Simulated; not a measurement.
# Zn2Au2S4Cs2, PBE: a self-consistent calculation at fixed positions

Program: an electronic-structure code (development build), plane waves with its own PAW datasets. The cell is a known structure type with other elements put in, then strained and with its atoms displaced. It was generated, and needn't be a real material.

## Input

Lengths are in Å, energies in eV and positions fractional. Keys for the starting density, mixing and convergence are left out.

```yaml
crystal:
  lattice:
    - [6.483003, 0.013798, 0.01212]
    - [3.226773, -6.918323, 0.03608]
    - [-0.011114, 0.025788, -5.98364]
  atoms:
    - { symbol: Zn, position: [0.748401, 0.998651, 0.462042] }
    - { symbol: Zn, position: [0.251717, 0.960656, 0.522152] }
    - { symbol: Au, position: [0.474081, 0.979059, 0.028327] }
    - { symbol: Au, position: [0.955759, 0.002428, 0.015556] }
    - { symbol: S, position: [0.630556, 0.769565, 0.753315] }
    - { symbol: S, position: [0.869609, 0.207581, 0.708753] }
    - { symbol: S, position: [0.348059, 0.223333, 0.265471] }
    - { symbol: S, position: [0.114706, 0.785741, 0.294186] }
    - { symbol: Cs, position: [0.249365, 0.497814, 0.760238] }
    - { symbol: Cs, position: [0.721851, 0.529264, 0.172316] }
kpoints:
  mp_grid: { grid: [3, 3, 3], shift: [0.0, 0.0, 0.5] }
magnetization:
  spin_polarized: false
scf:
  occupations: { method: cold, width: 0.0211 }
  lower_state_search: "off"
hamiltonian:
  pseudopotentials: { kind: paw }
  xc: pbe
basis:
  ecutwfc: 420
```

## Result

- Free energy: -47892.5911 eV per cell, -4789.2591 eV per atom (its zero depends on the PAW datasets)
- Energy extrapolated to zero smearing: -47892.5911 eV per cell
- Valence electrons: 104
- k-points at the start of the run: 14
- Spin: not polarised

Electrons near each atom are the smooth valence density's integral over a sphere (radii in Å: Zn 1.40, Au 1.40, S 1.32, Cs 1.40). The spheres may overlap, only waves up to 11 Å⁻¹ are summed, and the values aren't ionic charges.

| Atom | Electrons |
|---|---|
| Zn 1 | 10.99 |
| Zn 2 | 11.03 |
| Au 3 | 18.15 |
| Au 4 | 17.96 |
| S 5 | 5.43 |
| S 6 | 5.33 |
| S 7 | 5.40 |
| S 8 | 5.46 |
| Cs 9 | 6.69 |
| Cs 10 | 6.71 |

Long-wave Fourier components of the smooth valence density, as its integral over the cell times exp(-iG·r), in electrons:

| h k l | d, Å | Re | Im |
|---|---|---|---|
| 0 1 0 | 6.925 | 46.0 | 6.00 |
| 0 0 1 | 5.983 | 12.5 | -4.80 |
| 1 0 0 | 5.881 | -0.93 | 1.73 |
| 1 1 0 | 5.862 | 2.18 | -0.41 |
| 0 1 -1 | 4.547 | 6.88 | 6.00 |
| 0 1 1 | 4.508 | 7.71 | -5.73 |
| 1 1 -1 | 4.202 | -5.44 | -4.95 |
| 1 0 1 | 4.195 | -0.62 | 5.47 |
| 1 0 -1 | 4.194 | -2.97 | 2.86 |
| 1 1 1 | 4.173 | -1.17 | -0.80 |
| 1 -1 0 | 3.768 | -0.09 | 4.28 |
| 1 2 0 | 3.753 | 6.44 | -1.21 |
| 0 2 0 | 3.462 | 37.9 | 5.64 |
| 2 1 0 | 3.241 | 22.8 | 11.9 |

This state isn't known to be the ground state.
